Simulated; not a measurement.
# SbCa6EuBa2, PBE: a self-consistent calculation at fixed positions

Program: an electronic-structure code (development build), plane waves with its own PAW datasets. The cell is disordered. It was generated, and needn't be a real material.

## Input

Lengths are in Å, energies in eV and positions fractional. Keys for the starting density, mixing and convergence are left out.

```yaml
crystal:
  lattice:
    - [6.832071, -0.083934, -0.18206]
    - [-0.986388, 5.720155, 0.094153]
    - [-0.785003, -0.214465, 7.195895]
  atoms:
    - { symbol: Sb, position: [0.195862, 0.033409, 0.451093] }
    - { symbol: Ca, position: [0.00192, 0.593056, 0.358034] }
    - { symbol: Ca, position: [0.995522, 0.762289, 0.819725] }
    - { symbol: Ca, position: [0.098126, 0.325043, 0.698317] }
    - { symbol: Ca, position: [0.620771, 0.471561, 0.609256] }
    - { symbol: Ca, position: [0.733893, 0.982027, 0.539488] }
    - { symbol: Ca, position: [0.482319, 0.168153, 0.232117] }
    - { symbol: Eu, position: [0.430991, 0.033522, 0.813312] }
    - { symbol: Ba, position: [0.91817, 0.172724, 0.071044] }
    - { symbol: Ba, position: [0.585262, 0.685265, 0.140772] }
kpoints:
  mp_grid: { grid: [3, 3, 3], shift: [0.0, 0.0, 0.5] }
magnetization:
  spin_polarized: false
scf:
  occupations: { method: gaussian, width: 0.0107 }
  lower_state_search: "off"
hamiltonian:
  pseudopotentials: { kind: paw }
  xc: pbe
basis:
  ecutwfc: 420
```

## Result

- Free energy: -38036.5302 eV per cell, -3803.6530 eV per atom (its zero depends on the PAW datasets)
- Energy extrapolated to zero smearing: -38036.5296 eV per cell
- Valence electrons: 112
- k-points at the start of the run: 14
- Spin: not polarised

Electrons near each atom are the smooth valence density's integral over a sphere (radii in Å: Sb 1.40, Ca 1.40, Eu 1.40, Ba 1.40). The spheres may overlap, only waves up to 11 Å⁻¹ are summed, and the values aren't ionic charges.

| Atom | Electrons |
|---|---|
| Sb 1 | 13.45 |
| Ca 2 | 8.68 |
| Ca 3 | 8.67 |
| Ca 4 | 8.79 |
| Ca 5 | 8.64 |
| Ca 6 | 8.75 |
| Ca 7 | 8.79 |
| Eu 8 | 14.99 |
| Ba 9 | 7.55 |
| Ba 10 | 7.56 |

Long-wave Fourier components of the smooth valence density, as its integral over the cell times exp(-iG·r), in electrons:

| h k l | d, Å | Re | Im |
|---|---|---|---|
| 0 0 1 | 7.175 | -13.5 | 8.60 |
| 1 0 0 | 6.658 | -0.33 | -2.17 |
| 0 1 0 | 5.707 | 21.0 | -7.71 |
| 1 0 -1 | 5.249 | -10.2 | 3.32 |
| 1 -1 0 | 4.788 | -2.28 | -17.9 |
| 1 0 1 | 4.580 | -3.06 | 3.48 |
| 0 1 -1 | 4.510 | -1.53 | -2.28 |
| 0 1 1 | 4.424 | -0.31 | 6.53 |
| 1 -1 -1 | 4.141 | -7.28 | 9.63 |
| 1 1 0 | 3.987 | -17.6 | -5.43 |
| 1 -1 1 | 3.841 | -5.82 | 4.63 |
| 1 1 -1 | 3.635 | -0.62 | 8.12 |
| 0 0 2 | 3.587 | -7.38 | 2.42 |
| 1 0 -2 | 3.354 | -8.97 | -3.39 |

This state isn't known to be the ground state.
